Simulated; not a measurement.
# NaFeZr2F11, a composed functional: a self-consistent calculation at fixed positions

Program: an electronic-structure code (development build), plane waves with its own PAW datasets. The cell is strained, with displaced atoms. It was generated, and needn't be a real material.

## Input

Lengths are in Å, energies in eV and positions fractional. Keys for the starting density, mixing and convergence are left out.

```yaml
crystal:
  lattice:
    - [4.731442, 3.512602, 0.064738]
    - [4.641168, -3.391062, 0.096242]
    - [3.418401, 0.078477, -7.117227]
  atoms:
    - { symbol: Na, position: [0.003249, 0.991264, 0.003515] }
    - { symbol: Fe, position: [0.981656, 0.009653, 0.501774] }
    - { symbol: Zr, position: [0.521457, 0.51375, 0.745621] }
    - { symbol: Zr, position: [0.507434, 0.51088, 0.224571] }
    - { symbol: F, position: [0.499273, 0.540714, 0.479816] }
    - { symbol: F, position: [0.354797, 0.643049, 0.014095] }
    - { symbol: F, position: [0.672707, 0.339848, 0.991575] }
    - { symbol: F, position: [0.239877, 0.257987, 0.346415] }
    - { symbol: F, position: [0.736383, 0.748209, 0.654017] }
    - { symbol: F, position: [0.259013, 0.276361, 0.883219] }
    - { symbol: F, position: [0.754152, 0.733744, 0.104436] }
    - { symbol: F, position: [0.204747, 0.803715, 0.692694] }
    - { symbol: F, position: [0.199591, 0.752693, 0.326761] }
    - { symbol: F, position: [0.776548, 0.164718, 0.305371] }
    - { symbol: F, position: [0.814531, 0.206865, 0.704797] }
kpoints:
  mp_grid: { grid: [4, 4, 3], shift: [0.0, 0.0, 0.5] }
magnetization:
  spin_polarized: false
scf:
  occupations: { method: gaussian, width: 0.0348 }
  lower_state_search: "off"
hamiltonian:
  pseudopotentials: { kind: paw }
  xc: { exchange: rpw86, correlation: vwn5 }
total_charge: -1
basis:
  ecutwfc: 420
```

## Result

- Free energy: -23661.8059 eV per cell, -1577.4537 eV per atom (its zero depends on the PAW datasets)
- Energy extrapolated to zero smearing: -23661.7969 eV per cell
- Valence electrons: 127
- k-points at the start of the run: 26
- Spin: not polarised

Electrons near each atom are the smooth valence density's integral over a sphere (radii in Å: Na 1.40, Fe 1.40, Zr 1.40, F 0.96). The spheres may overlap, only waves up to 11 Å⁻¹ are summed, and the values aren't ionic charges.

| Atom | Electrons |
|---|---|
| Na 1 | 8.32 |
| Fe 2 | 15.33 |
| Zr 3 | 10.22 |
| Zr 4 | 10.31 |
| F 5 | 6.80 |
| F 6 | 6.82 |
| F 7 | 6.79 |
| F 8 | 6.71 |
| F 9 | 6.78 |
| F 10 | 6.72 |
| F 11 | 6.75 |
| F 12 | 6.73 |
| F 13 | 6.76 |
| F 14 | 6.72 |
| F 15 | 6.74 |

Long-wave Fourier components of the smooth valence density, as its integral over the cell times exp(-iG·r), in electrons:

| h k l | d, Å | Re | Im |
|---|---|---|---|
| 0 0 1 | 7.175 | -5.46 | -0.12 |
| 1 0 0 | 5.414 | -2.27 | 3.51 |
| 0 1 0 | 5.312 | -4.50 | 2.90 |
| 1 0 1 | 5.032 | -13.6 | 1.70 |
| 0 1 1 | 4.902 | -12.8 | -0.69 |
| 1 1 1 | 4.600 | -4.74 | 0.08 |
| 1 1 0 | 4.259 | 53.9 | -0.40 |
| 1 0 -1 | 3.846 | -6.52 | -0.57 |
| 0 1 -1 | 3.831 | -10.2 | -2.90 |
| 0 0 2 | 3.587 | 4.09 | -0.20 |
| 1 1 2 | 3.575 | 3.24 | -1.23 |
| 1 0 2 | 3.456 | 36.5 | 0.87 |
| 1 -1 0 | 3.451 | 37.6 | 6.69 |
| 0 1 2 | 3.397 | 36.9 | 1.64 |

This state isn't known to be the ground state.
